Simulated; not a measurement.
# C3OSnH10, PBE: a self-consistent calculation at fixed positions

Program: an electronic-structure code (development build), plane waves with its own PAW datasets. The system is an isolated atom, molecule or cluster in a periodic box.

## Input

Lengths are in Å, energies in eV and positions fractional. Keys for the starting density, mixing and convergence are left out.

```yaml
crystal:
  lattice:
    - [14.76971, 0.0, 0.0]
    - [0.0, 17.901766, 0.0]
    - [0.0, 0.0, 15.323094]
  atoms:
    - { symbol: C, position: [0.473787036, 0.567974634, 0.531131519] }
    - { symbol: C, position: [0.490136271, 0.604054066, 0.445835089] }
    - { symbol: O, position: [0.574190124, 0.640973387, 0.446710901] }
    - { symbol: C, position: [0.539348185, 0.500938033, 0.547598223] }
    - { symbol: Sn, position: [0.502342818, 0.403067871, 0.47074252] }
    - { symbol: H, position: [0.403057913, 0.540921103, 0.535206641] }
    - { symbol: H, position: [0.479118568, 0.604907321, 0.579304582] }
    - { symbol: H, position: [0.489816897, 0.563483135, 0.395564584] }
    - { symbol: H, position: [0.433240672, 0.647667492, 0.430931076] }
    - { symbol: H, position: [0.568693655, 0.674394936, 0.494607772] }
    - { symbol: H, position: [0.540743087, 0.490516524, 0.619599963] }
    - { symbol: H, position: [0.605347322, 0.523386854, 0.519804324] }
    - { symbol: H, position: [0.394652678, 0.402689451, 0.461551313] }
    - { symbol: H, position: [0.547401637, 0.325605064, 0.535325521] }
    - { symbol: H, position: [0.56273569, 0.40181603, 0.380400037] }
kpoints:
  mp_grid: { grid: [1, 1, 1], shift: [0.0, 0.0, 0.0] }
magnetization:
  spin_polarized: false
scf:
  occupations: { method: methfessel_paxton, width: 0.0341 }
  lower_state_search: "off"
hamiltonian:
  pseudopotentials: { kind: paw }
  xc: pbe
basis:
  ecutwfc: 420
```

## Result

- Free energy: -7501.6165 eV per cell, -500.1078 eV per atom (its zero depends on the PAW datasets)
- Energy extrapolated to zero smearing: -7501.6165 eV per cell
- Valence electrons: 42
- k-points at the start of the run: 1
- Spin: not polarised

Electrons near each atom are the smooth valence density's integral over a sphere (radii in Å: C 1.06, O 0.95, Sn 1.40, H 0.66). The spheres may overlap, only waves up to 11 Å⁻¹ are summed, and the values aren't ionic charges.

| Atom | Electrons |
|---|---|
| C 1 | 4.75 |
| C 2 | 4.86 |
| O 3 | 6.00 |
| C 4 | 4.32 |
| Sn 5 | 12.66 |
| H 6 | 0.81 |
| H 7 | 1.02 |
| H 8 | 0.93 |
| H 9 | 0.81 |
| H 10 | 1.11 |
| H 11 | 0.84 |
| H 12 | 0.82 |
| H 13 | 0.71 |
| H 14 | 0.62 |
| H 15 | 0.69 |

Long-wave Fourier components of the smooth valence density, as its integral over the cell times exp(-iG·r), in electrons:

| h k l | d, Å | Re | Im |
|---|---|---|---|
| 0 1 0 | 17.902 | -33.4 | 1.73 |
| 0 0 1 | 15.323 | -39.1 | -4.16 |
| 1 0 0 | 14.770 | -39.3 | 3.21 |
| 0 1 1 | 11.641 | 31.6 | 1.11 |
| 0 1 -1 | 11.641 | 30.4 | -3.98 |
| 1 1 0 | 11.393 | 30.0 | -3.34 |
| 1 -1 0 | 11.393 | 32.6 | -0.91 |
| 1 0 1 | 10.634 | 37.1 | 0.95 |
| 1 0 -1 | 10.634 | 36.0 | -6.74 |
| 1 1 1 | 9.143 | -28.5 | 1.08 |
| 1 1 -1 | 9.143 | -27.1 | 4.58 |
| 1 -1 1 | 9.143 | -30.1 | -2.07 |
| 1 -1 -1 | 9.143 | -30.6 | 3.92 |
| 0 2 0 | 8.951 | 13.4 | -1.36 |

This state isn't known to be the ground state.
